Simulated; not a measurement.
# Mn2F6Tl2, r2SCAN: a self-consistent calculation at fixed positions

Program: an electronic-structure code (development build), plane waves with its own PAW datasets. The cell is a known structure type with other elements put in, at an estimated volume. It was generated, and needn't be a real material.

## Input

Lengths are in Å, energies in eV and positions fractional. Keys for the starting density, mixing and convergence are left out.

```yaml
crystal:
  lattice:
    - [4.19578928, 0.0, 0.0]
    - [0.0, 4.19578928, 0.0]
    - [0.0, 0.0, 8.39157856]
  atoms:
    - { symbol: Mn, position: [0.0, 0.0, 0.0], spin: 4.5 }
    - { symbol: Mn, position: [0.0, 0.0, 0.5], spin: -4.5 }
    - { symbol: F, position: [0.5, 0.0, 0.0] }
    - { symbol: F, position: [0.5, 0.0, 0.5] }
    - { symbol: F, position: [0.0, 0.5, 0.0] }
    - { symbol: F, position: [0.0, 0.5, 0.5] }
    - { symbol: F, position: [0.0, 0.0, 0.25] }
    - { symbol: F, position: [0.0, 0.0, 0.75] }
    - { symbol: Tl, position: [0.5, 0.5, 0.25] }
    - { symbol: Tl, position: [0.5, 0.5, 0.75] }
kpoints:
  mp_grid: { grid: [4, 4, 2], shift: [0.0, 0.0, 0.5] }
magnetization:
  spin_polarized: true
scf:
  occupations: { method: fermi_dirac, width: 0.0576 }
hamiltonian:
  pseudopotentials: { kind: paw }
  xc: r2scan
basis:
  ecutwfc: 500
```

## Result

- Free energy: -35591.6524 eV per cell, -3559.1652 eV per atom (its zero depends on the PAW datasets)
- Energy extrapolated to zero smearing: -35591.6524 eV per cell
- Valence electrons: 98
- k-points at the start of the run: 6
- Spin: collinear
- Total spin moment of the cell: about 0.0 μB

Electrons near each atom are the smooth valence density's integral over a sphere (radii in Å: Mn 1.40, F 0.96, Tl 1.40). The spheres may overlap, only waves up to 11 Å⁻¹ are summed, and the values aren't ionic charges. The spin moments are the program's own, from other spheres that don't overlap.

| Atom | Electrons | Spin moment, μB |
|---|---|---|
| Mn 1 | 14.18 | 4.22 |
| Mn 2 | 14.18 | -4.22 |
| F 3 | 6.74 | 0.07 |
| F 4 | 6.74 | -0.07 |
| F 5 | 6.74 | 0.07 |
| F 6 | 6.74 | -0.07 |
| F 7 | 6.74 | 0.00 |
| F 8 | 6.74 | 0.00 |
| Tl 9 | 11.11 | 0.00 |
| Tl 10 | 11.11 | 0.00 |

Long-wave Fourier components of the smooth valence density, as its integral over the cell times exp(-iG·r), in electrons:

| h k l | d, Å | Re | Im |
|---|---|---|---|
| 0 0 2 | 4.196 | 18.3 | 0.00 |
| 0 1 0 | 4.196 | 18.3 | 0.00 |
| 1 0 0 | 4.196 | 18.3 | 0.00 |
| 0 1 2 | 2.967 | 23.3 | 0.00 |
| 0 1 -2 | 2.967 | 23.3 | 0.00 |
| 1 0 2 | 2.967 | 23.3 | 0.00 |
| 1 0 -2 | 2.967 | 23.3 | 0.00 |
| 1 1 0 | 2.967 | 23.3 | 0.00 |
| 1 -1 0 | 2.967 | 23.3 | 0.00 |
| 1 1 2 | 2.422 | -21.5 | 0.00 |
| 1 1 -2 | 2.422 | -21.5 | 0.00 |
| 1 -1 2 | 2.422 | -21.5 | 0.00 |
| 1 -1 -2 | 2.422 | -21.5 | 0.00 |
| 0 0 4 | 2.098 | 49.8 | 0.00 |

This state isn't known to be the ground state.
